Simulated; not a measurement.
# Br6Sc2Rb2, PBE: a self-consistent calculation at fixed positions

Program: an electronic-structure code (development build), plane waves with its own PAW datasets. The cell is a known structure type with other elements put in, then strained and with its atoms displaced. It was generated, and needn't be a real material.

## Input

Lengths are in Å, energies in eV and positions fractional. Keys for the starting density, mixing and convergence are left out.

```yaml
crystal:
  lattice:
    - [7.471391, -0.089527, 0.195622]
    - [-3.813228, 6.665988, -0.147939]
    - [0.160889, -0.047606, 6.166284]
  atoms:
    - { symbol: Br, position: [0.15325, 0.841767, 0.251783] }
    - { symbol: Br, position: [0.336904, 0.161996, 0.756193] }
    - { symbol: Br, position: [0.159792, 0.323057, 0.264371] }
    - { symbol: Br, position: [0.830424, 0.143768, 0.749401] }
    - { symbol: Br, position: [0.672238, 0.838412, 0.235833] }
    - { symbol: Br, position: [0.841729, 0.678995, 0.750182] }
    - { symbol: Sc, position: [0.996638, 0.007472, 0.999241] }
    - { symbol: Sc, position: [0.002991, 0.999441, 0.511779] }
    - { symbol: Rb, position: [0.342744, 0.666323, 0.749069] }
    - { symbol: Rb, position: [0.665587, 0.327662, 0.250979] }
kpoints:
  mp_grid: { grid: [3, 3, 3], shift: [0.5, 0.5, 0.0] }
magnetization:
  spin_polarized: false
scf:
  occupations: { method: fermi_dirac }
  lower_state_search: "off"
hamiltonian:
  pseudopotentials: { kind: paw }
  xc: pbe
basis:
  ecutwfc: 420
```

## Result

- Free energy: -27521.1613 eV per cell, -2752.1161 eV per atom (its zero depends on the PAW datasets)
- Energy extrapolated to zero smearing: -27521.0983 eV per cell
- Valence electrons: 82
- k-points at the start of the run: 14
- Spin: not polarised

Electrons near each atom are the smooth valence density's integral over a sphere (radii in Å: Br 1.40, Sc 1.40, Rb 1.40). The spheres may overlap, only waves up to 11 Å⁻¹ are summed, and the values aren't ionic charges.

| Atom | Electrons |
|---|---|
| Br 1 | 6.20 |
| Br 2 | 6.17 |
| Br 3 | 6.18 |
| Br 4 | 6.23 |
| Br 5 | 6.19 |
| Br 6 | 6.18 |
| Sc 7 | 9.87 |
| Sc 8 | 9.88 |
| Rb 9 | 7.43 |
| Rb 10 | 7.43 |

Long-wave Fourier components of the smooth valence density, as its integral over the cell times exp(-iG·r), in electrons:

| h k l | d, Å | Re | Im |
|---|---|---|---|
| 0 1 0 | 6.619 | 19.9 | -0.19 |
| 1 -1 0 | 6.566 | 19.2 | 0.57 |
| 1 0 0 | 6.437 | 18.0 | 0.67 |
| 0 0 1 | 6.160 | 0.08 | 0.76 |
| 1 -1 1 | 4.616 | -2.66 | 1.54 |
| 0 1 -1 | 4.542 | 3.78 | -0.71 |
| 1 0 1 | 4.537 | 1.87 | 0.73 |
| 0 1 1 | 4.477 | -2.71 | 1.01 |
| 1 -1 -1 | 4.378 | 2.93 | -0.29 |
| 1 0 -1 | 4.369 | -2.88 | 1.14 |
| 1 -2 0 | 3.837 | 17.9 | 0.04 |
| 1 1 0 | 3.760 | 17.6 | 0.72 |
| 2 -1 0 | 3.731 | 17.5 | -0.40 |
| 1 -2 1 | 3.316 | 0.15 | 1.57 |

This state isn't known to be the ground state.
